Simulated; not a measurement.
# Se8Cs2Gd2, r2SCAN: a self-consistent calculation at fixed positions

Program: an electronic-structure code (development build), plane waves with its own PAW datasets. The cell is a known structure type with other elements put in, then strained and with its atoms displaced. It was generated, and needn't be a real material.

## Input

Lengths are in Å, energies in eV and positions fractional. Keys for the starting density, mixing and convergence are left out.

```yaml
crystal:
  lattice:
    - [6.554046, -0.072832, 0.030855]
    - [-0.072832, 6.649516, 0.046864]
    - [0.04049, 0.061497, 8.618561]
  atoms:
    - { symbol: Se, position: [0.584856, 0.087615, 0.299848] }
    - { symbol: Se, position: [0.405615, 0.601337, 0.305103] }
    - { symbol: Se, position: [0.883398, 0.381132, 0.298836] }
    - { symbol: Se, position: [0.096081, 0.884789, 0.317918] }
    - { symbol: Se, position: [0.624582, 0.395376, 0.704943] }
    - { symbol: Se, position: [0.384885, 0.879473, 0.692575] }
    - { symbol: Se, position: [0.884148, 0.122817, 0.712242] }
    - { symbol: Se, position: [0.101121, 0.615592, 0.700347] }
    - { symbol: Cs, position: [0.250136, 0.245233, 0.001128] }
    - { symbol: Cs, position: [0.749881, 0.7545, 0.998678] }
    - { symbol: Gd, position: [0.24448, 0.253599, 0.486947] }
    - { symbol: Gd, position: [0.759469, 0.749884, 0.494962] }
kpoints:
  mp_grid: { grid: [3, 3, 2], shift: [0.0, 0.0, 0.0] }
magnetization:
  spin_polarized: false
scf:
  occupations: { method: gaussian, width: 0.0428 }
  lower_state_search: standard
hamiltonian:
  pseudopotentials: { kind: paw }
  xc: r2scan
basis:
  ecutwfc: 500
```

## Result

- Free energy: -73887.2063 eV per cell, -6157.2672 eV per atom (its zero depends on the PAW datasets)
- Energy extrapolated to zero smearing: -73887.2026 eV per cell
- Valence electrons: 182
- k-points at the start of the run: 10
- Spin: not polarised

Electrons near each atom are the smooth valence density's integral over a sphere (radii in Å: Se 1.40, Cs 1.40, Gd 1.40). The spheres may overlap, only waves up to 11 Å⁻¹ are summed, and the values aren't ionic charges.

| Atom | Electrons |
|---|---|
| Se 1 | 14.87 |
| Se 2 | 14.87 |
| Se 3 | 14.87 |
| Se 4 | 14.91 |
| Se 5 | 14.92 |
| Se 6 | 14.92 |
| Se 7 | 14.91 |
| Se 8 | 14.92 |
| Cs 9 | 6.71 |
| Cs 10 | 6.71 |
| Gd 11 | 15.68 |
| Gd 12 | 15.72 |

Long-wave Fourier components of the smooth valence density, as its integral over the cell times exp(-iG·r), in electrons:

| h k l | d, Å | Re | Im |
|---|---|---|---|
| 0 0 1 | 8.618 | -56.1 | -0.89 |
| 0 1 0 | 6.648 | -0.43 | 1.44 |
| 1 0 0 | 6.553 | 1.01 | 2.43 |
| 0 1 1 | 5.301 | -0.79 | -4.96 |
| 1 0 1 | 5.240 | -2.74 | 5.18 |
| 0 1 -1 | 5.228 | 0.69 | -1.33 |
| 1 0 -1 | 5.192 | 0.58 | -1.63 |
| 1 -1 0 | 4.719 | -4.64 | -1.16 |
| 1 1 0 | 4.616 | 3.52 | -2.37 |
| 0 0 2 | 4.309 | -46.3 | 7.18 |
| 1 -1 -1 | 4.145 | -3.87 | 7.46 |
| 1 -1 1 | 4.134 | -2.85 | -3.70 |
| 1 1 1 | 4.098 | 5.08 | 6.23 |
| 1 1 -1 | 4.041 | 1.93 | -5.10 |

This state isn't known to be the ground state.
